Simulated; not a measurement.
# Ru4Th2, r2SCAN0: a self-consistent calculation at fixed positions

Program: an electronic-structure code (development build), plane waves with its own PAW datasets. The cell is a known structure type with other elements put in, at an estimated volume. It was generated, and needn't be a real material.

## Input

Lengths are in Å, energies in eV and positions fractional. Keys for the starting density, mixing and convergence are left out.

```yaml
crystal:
  lattice:
    - [0.0, 3.814958, 3.814958]
    - [3.814958, 0.0, 3.814958]
    - [3.814958, 3.814958, 0.0]
  atoms:
    - { symbol: Ru, position: [0.625, 0.625, 0.625] }
    - { symbol: Ru, position: [0.125, 0.625, 0.625] }
    - { symbol: Ru, position: [0.625, 0.625, 0.125] }
    - { symbol: Ru, position: [0.625, 0.125, 0.625] }
    - { symbol: Th, position: [0.0, 0.0, 0.0] }
    - { symbol: Th, position: [0.25, 0.25, 0.25] }
kpoints:
  mp_grid: { grid: [2, 2, 2], shift: [0, 0, 0] }
magnetization:
  spin_polarized: false
scf:
  occupations: { method: fermi_dirac }
hamiltonian:
  pseudopotentials: { kind: paw }
  xc: r2scan0
basis:
  ecutwfc: 500
```

## Result

The hybrid ran on the mesh above. Its free energy and density were then corrected to a 4×4×4 mesh, by adding the change that an r2SCAN run showed between the two meshes.

- Free energy: -50040.0819 eV per cell, -8340.0136 eV per atom (its zero depends on the PAW datasets)
- Valence electrons: 88
- k-points at the start of the run: 3
- Spin: not polarised

Electrons near each atom are the smooth valence density's integral over a sphere (radii in Å: Ru 1.40, Th 1.40). The spheres may overlap, only waves up to 11 Å⁻¹ are summed, and the values aren't ionic charges.

| Atom | Electrons |
|---|---|
| Ru 1 | 15.34 |
| Ru 2 | 15.34 |
| Ru 3 | 15.34 |
| Ru 4 | 15.34 |
| Th 5 | 8.61 |
| Th 6 | 8.61 |

Long-wave Fourier components of the smooth valence density, as its integral over the cell times exp(-iG·r), in electrons:

| h k l | d, Å | Re | Im |
|---|---|---|---|
| 0 0 1 | 4.405 | -11.0 | 11.0 |
| 0 1 0 | 4.405 | -11.0 | 11.0 |
| 1 0 0 | 4.405 | -11.0 | 11.0 |
| 1 1 1 | 4.405 | -11.0 | -11.0 |
| 0 1 -1 | 2.698 | 5.73 | 0.00 |
| 1 0 -1 | 2.698 | 5.73 | 0.00 |
| 1 1 2 | 2.698 | 5.73 | 0.00 |
| 1 -1 0 | 2.698 | 5.73 | 0.00 |
| 1 2 1 | 2.698 | 5.73 | 0.00 |
| 2 1 1 | 2.698 | 5.73 | 0.00 |
| 0 1 2 | 2.300 | 11.9 | 11.9 |
| 0 2 1 | 2.300 | 11.9 | 11.9 |
| 1 0 2 | 2.300 | 11.9 | 11.9 |
| 1 1 -1 | 2.300 | 11.9 | -11.9 |

This state isn't known to be the ground state.
